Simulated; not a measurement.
# Er3Sb3Au3, PBE: a self-consistent calculation at fixed positions

Program: an electronic-structure code (development build), plane waves with its own PAW datasets. The cell is a known structure type with other elements put in, at an estimated volume. It was generated, and needn't be a real material.

## Input

Lengths are in Å, energies in eV and positions fractional. Keys for the starting density, mixing and convergence are left out.

```yaml
crystal:
  lattice:
    - [3.850421, 6.669124, 0.0]
    - [-3.850421, 6.669124, 0.0]
    - [0.0, 0.0, 3.909535]
  atoms:
    - { symbol: Er, position: [0.585, 0.415, 0.5] }
    - { symbol: Er, position: [0.415, 0.0, 0.5] }
    - { symbol: Er, position: [0.0, 0.585, 0.5] }
    - { symbol: Sb, position: [0.245, 0.755, 0.0] }
    - { symbol: Sb, position: [0.755, 0.0, 0.0] }
    - { symbol: Sb, position: [0.0, 0.245, 0.0] }
    - { symbol: Au, position: [0.0, 0.0, 0.5] }
    - { symbol: Au, position: [0.3333, 0.3334, 0.0] }
    - { symbol: Au, position: [0.6667, 0.6666, 0.0] }
kpoints:
  mp_grid: { grid: [3, 3, 5], shift: [0.0, 0.0, 0.5] }
magnetization:
  spin_polarized: false
scf:
  occupations: { method: fermi_dirac, width: 0.032 }
  lower_state_search: "off"
hamiltonian:
  pseudopotentials: { kind: paw }
  xc: pbe
basis:
  ecutwfc: 420
```

## Result

- Free energy: -95164.2465 eV per cell, -10573.8052 eV per atom (its zero depends on the PAW datasets)
- Energy extrapolated to zero smearing: -95164.0680 eV per cell
- Valence electrons: 168
- k-points at the start of the run: 12
- Spin: not polarised

Electrons near each atom are the smooth valence density's integral over a sphere (radii in Å: Er 1.40, Sb 1.40, Au 1.40). The spheres may overlap, only waves up to 11 Å⁻¹ are summed, and the values aren't ionic charges.

| Atom | Electrons |
|---|---|
| Er 1 | 20.05 |
| Er 2 | 20.05 |
| Er 3 | 20.05 |
| Sb 4 | 13.23 |
| Sb 5 | 13.23 |
| Sb 6 | 13.23 |
| Au 7 | 18.18 |
| Au 8 | 17.95 |
| Au 9 | 17.95 |

Long-wave Fourier components of the smooth valence density, as its integral over the cell times exp(-iG·r), in electrons:

| h k l | d, Å | Re | Im |
|---|---|---|---|
| 0 1 0 | 6.669 | -0.35 | 0.00 |
| 1 0 0 | 6.669 | -0.34 | 0.00 |
| 1 1 0 | 6.669 | -0.34 | 0.00 |
| 0 0 1 | 3.909 | -4.23 | 0.00 |
| 1 2 0 | 3.850 | 11.5 | -11.1 |
| 1 -1 0 | 3.850 | 11.5 | -11.1 |
| 2 1 0 | 3.850 | 11.5 | 11.1 |
| 0 1 1 | 3.373 | -4.12 | 0.00 |
| 0 1 -1 | 3.373 | -4.12 | 0.00 |
| 1 0 1 | 3.373 | -4.11 | 0.00 |
| 1 0 -1 | 3.373 | -4.11 | 0.00 |
| 1 1 1 | 3.373 | -4.11 | 0.00 |
| 1 1 -1 | 3.373 | -4.11 | 0.00 |
| 0 2 0 | 3.335 | 20.8 | 0.00 |

This state isn't known to be the ground state.
